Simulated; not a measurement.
# I2O2Cl2, r2SCAN: a self-consistent calculation at fixed positions

Program: an electronic-structure code (development build), plane waves with its own PAW datasets. The cell is strained, with displaced atoms. It was generated, and needn't be a real material.

## Input

Lengths are in Å, energies in eV and positions fractional. Keys for the starting density, mixing and convergence are left out.

```yaml
crystal:
  lattice:
    - [4.164921, 0.111843, 0.07809]
    - [0.096931, 3.420442, 0.025738]
    - [0.15522, 0.05903, 7.758641]
  atoms:
    - { symbol: I, position: [0.998757, 0.487448, 0.121946] }
    - { symbol: I, position: [0.500162, 0.022686, 0.876731] }
    - { symbol: O, position: [0.99723, 0.959063, 0.973183] }
    - { symbol: O, position: [0.475082, 0.499544, 0.008511] }
    - { symbol: Cl, position: [0.964924, 0.97197, 0.334251] }
    - { symbol: Cl, position: [0.501348, 0.533112, 0.673296] }
kpoints:
  mp_grid: { grid: [4, 5, 3], shift: [0.0, 0.5, 0.5] }
magnetization:
  spin_polarized: false
scf:
  occupations: { method: fermi_dirac }
  lower_state_search: "off"
hamiltonian:
  pseudopotentials: { kind: paw }
  xc: r2scan
basis:
  ecutwfc: 500
```

## Result

- Free energy: -18346.7456 eV per cell, -3057.7909 eV per atom (its zero depends on the PAW datasets)
- Energy extrapolated to zero smearing: -18346.7127 eV per cell
- Valence electrons: 60
- k-points at the start of the run: 31
- Spin: not polarised

Electrons near each atom are the smooth valence density's integral over a sphere (radii in Å: I 1.40, O 0.95, Cl 1.28). The spheres may overlap, only waves up to 11 Å⁻¹ are summed, and the values aren't ionic charges.

| Atom | Electrons |
|---|---|
| I 1 | 15.52 |
| I 2 | 15.68 |
| O 3 | 5.84 |
| O 4 | 5.91 |
| Cl 5 | 6.40 |
| Cl 6 | 6.48 |

Long-wave Fourier components of the smooth valence density, as its integral over the cell times exp(-iG·r), in electrons:

| h k l | d, Å | Re | Im |
|---|---|---|---|
| 0 0 1 | 7.754 | 27.3 | 0.88 |
| 1 0 0 | 4.158 | -0.09 | 0.50 |
| 0 0 2 | 3.877 | 5.44 | 1.33 |
| 1 0 1 | 3.724 | 0.73 | -23.9 |
| 1 0 -1 | 3.607 | -0.84 | 21.2 |
| 0 1 0 | 3.416 | -0.25 | 0.29 |
| 0 1 1 | 3.142 | -0.39 | 7.83 |
| 0 1 -1 | 3.111 | -0.62 | -10.2 |
| 1 0 2 | 2.891 | -0.31 | -12.8 |
| 1 0 -2 | 2.783 | 0.83 | 10.8 |
| 1 1 0 | 2.713 | -4.42 | 2.79 |
| 1 1 1 | 2.590 | -7.33 | 2.38 |
| 0 0 3 | 2.585 | 1.05 | 0.73 |
| 0 1 2 | 2.581 | -0.06 | 24.1 |

This state isn't known to be the ground state.
